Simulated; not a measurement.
# K2La2Ti2O8, a composed functional: a self-consistent calculation at fixed positions

Program: an electronic-structure code (development build), plane waves with its own PAW datasets. The cell is strained, with displaced atoms. It was generated, and needn't be a real material.

## Input

Lengths are in Å, energies in eV and positions fractional. Keys for the starting density, mixing and convergence are left out.

```yaml
crystal:
  lattice:
    - [3.756377, 0.00226, -0.000597]
    - [0.00226, 3.752699, -0.001042]
    - [-0.002095, -0.003655, 13.168185]
  atoms:
    - { symbol: K, position: [0.276443, 0.293837, 0.597769] }
    - { symbol: K, position: [0.787151, 0.729068, 0.399402] }
    - { symbol: La, position: [0.169154, 0.276652, 0.888651] }
    - { symbol: La, position: [0.737398, 0.779005, 0.104627] }
    - { symbol: Ti, position: [0.76047, 0.696468, 0.748511] }
    - { symbol: Ti, position: [0.209049, 0.313814, 0.246157] }
    - { symbol: O, position: [0.788235, 0.214536, 0.771393] }
    - { symbol: O, position: [0.258606, 0.820478, 0.774535] }
    - { symbol: O, position: [0.256179, 0.796607, 0.22515] }
    - { symbol: O, position: [0.762224, 0.231345, 0.234876] }
    - { symbol: O, position: [0.227914, 0.180526, 0.396753] }
    - { symbol: O, position: [0.773178, 0.792915, 0.620141] }
    - { symbol: O, position: [0.225436, 0.272553, 0.060232] }
    - { symbol: O, position: [0.737701, 0.765393, 0.932795] }
kpoints:
  mp_grid: { grid: [5, 5, 2], shift: [0.0, 0.0, 0.5] }
magnetization:
  spin_polarized: false
scf:
  occupations: { method: fermi_dirac, width: 0.0131 }
  lower_state_search: "off"
hamiltonian:
  pseudopotentials: { kind: paw }
  xc: { exchange: r2scan, correlation: pbe }
basis:
  ecutwfc: 500
```

## Result

- Free energy: -25191.0533 eV per cell, -1799.3609 eV per atom (its zero depends on the PAW datasets)
- Energy extrapolated to zero smearing: -25191.0533 eV per cell
- Valence electrons: 112
- k-points at the start of the run: 25
- Spin: not polarised

Electrons near each atom are the smooth valence density's integral over a sphere (radii in Å: K 1.40, La 1.40, Ti 1.40, O 0.95). The spheres may overlap, only waves up to 11 Å⁻¹ are summed, and the values aren't ionic charges.

| Atom | Electrons |
|---|---|
| K 1 | 7.92 |
| K 2 | 7.97 |
| La 3 | 8.50 |
| La 4 | 8.31 |
| Ti 5 | 12.54 |
| Ti 6 | 12.31 |
| O 7 | 5.94 |
| O 8 | 5.85 |
| O 9 | 5.88 |
| O 10 | 5.89 |
| O 11 | 5.62 |
| O 12 | 5.75 |
| O 13 | 5.71 |
| O 14 | 5.73 |

Long-wave Fourier components of the smooth valence density, as its integral over the cell times exp(-iG·r), in electrons:

| h k l | d, Å | Re | Im |
|---|---|---|---|
| 0 0 1 | 13.168 | 7.19 | 0.92 |
| 0 0 2 | 6.584 | -24.4 | 0.27 |
| 0 0 3 | 4.389 | -1.34 | -0.80 |
| 1 0 0 | 3.756 | 8.36 | 0.66 |
| 0 1 0 | 3.753 | 0.35 | 0.12 |
| 1 0 -1 | 3.613 | 14.1 | 0.99 |
| 1 0 1 | 3.612 | -12.5 | -0.28 |
| 0 1 -1 | 3.610 | 11.6 | 0.03 |
| 0 1 1 | 3.608 | -12.0 | 0.34 |
| 0 0 4 | 3.292 | 5.04 | 1.38 |
| 1 0 -2 | 3.263 | -2.91 | -5.16 |
| 1 0 2 | 3.262 | -2.34 | 2.55 |
| 0 1 -2 | 3.261 | -0.63 | -1.67 |
| 0 1 2 | 3.260 | 1.53 | 0.72 |

This state isn't known to be the ground state.
